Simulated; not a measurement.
# VEu3, LDA: a self-consistent calculation at fixed positions

Program: an electronic-structure code (development build), plane waves with its own PAW datasets. The cell is a known structure type with other elements put in, at an estimated volume. It was generated, and needn't be a real material.

## Input

Lengths are in Å, energies in eV and positions fractional. Keys for the starting density, mixing and convergence are left out.

```yaml
crystal:
  lattice:
    - [4.84942087, 0.0, 0.0]
    - [0.0, 4.84942087, 0.0]
    - [0.0, 0.0, 4.91235748]
  atoms:
    - { symbol: V, position: [0.0, 0.0, 0.0], spin: 2, spin_axis: [0.0, 0.0, 1.0] }
    - { symbol: Eu, position: [0.0, 0.5, 0.5], spin: -7, spin_axis: [0.0, 0.0, 1.0] }
    - { symbol: Eu, position: [0.5, 0.0, 0.5], spin: 7, spin_axis: [0.0, 0.0, 1.0] }
    - { symbol: Eu, position: [0.5, 0.5, 0.0], spin: -7, spin_axis: [0.0, 0.0, 1.0] }
kpoints:
  mp_grid: { grid: [4, 4, 4], shift: [0.5, 0.5, 0.5] }
magnetization:
  noncollinear: true
  spin_orbit: false
scf:
  occupations: { method: fermi_dirac }
hamiltonian:
  pseudopotentials: { kind: paw }
  xc: lda
basis:
  ecutwfc: 420
```

## Result

- Free energy: -28555.3567 eV per cell, -7138.8392 eV per atom (its zero depends on the PAW datasets)
- Energy extrapolated to zero smearing: -28555.2083 eV per cell
- Valence electrons: 64
- k-points at the start of the run: 8
- Spin: spinor wavefunctions
- Total spin moment of the cell: about (0.0, 0.0, -4.2) μB

Electrons near each atom are the smooth valence density's integral over a sphere (radii in Å: V 1.40, Eu 1.40). The spheres may overlap, only waves up to 11 Å⁻¹ are summed, and the values aren't ionic charges. The spin moments are the program's own, under a smooth weight round each atom that overlaps its neighbours', so an atom can show some of a neighbour's spin and they needn't add up to the total.

| Atom | Electrons | Spin moment (x, y, z), μB |
|---|---|---|
| V 1 | 11.79 | 0.00, 0.00, 2.18 |
| Eu 2 | 14.90 | 0.00, 0.00, -6.35 |
| Eu 3 | 14.89 | 0.00, 0.00, 6.30 |
| Eu 4 | 14.90 | 0.00, 0.00, -6.35 |

Long-wave Fourier components of the smooth valence density, as its integral over the cell times exp(-iG·r), in electrons:

| h k l | d, Å | Re | Im |
|---|---|---|---|
| 0 0 1 | 4.912 | -2.50 | 0.00 |
| 0 1 0 | 4.849 | -2.48 | 0.00 |
| 1 0 0 | 4.849 | -2.47 | 0.00 |
| 0 1 1 | 3.451 | -1.70 | 0.00 |
| 0 1 -1 | 3.451 | -1.70 | 0.00 |
| 1 0 1 | 3.451 | -1.70 | 0.00 |
| 1 0 -1 | 3.451 | -1.70 | 0.00 |
| 1 1 0 | 3.429 | -1.68 | 0.00 |
| 1 -1 0 | 3.429 | -1.68 | 0.00 |
| 1 1 1 | 2.812 | 35.2 | 0.00 |
| 1 1 -1 | 2.812 | 35.2 | 0.00 |
| 1 -1 1 | 2.812 | 35.2 | 0.00 |
| 1 -1 -1 | 2.812 | 35.2 | 0.00 |
| 0 0 2 | 2.456 | 30.9 | 0.00 |

A later search on this cell and these settings reached a state 40 meV per atom lower, so the state above isn't the ground state.
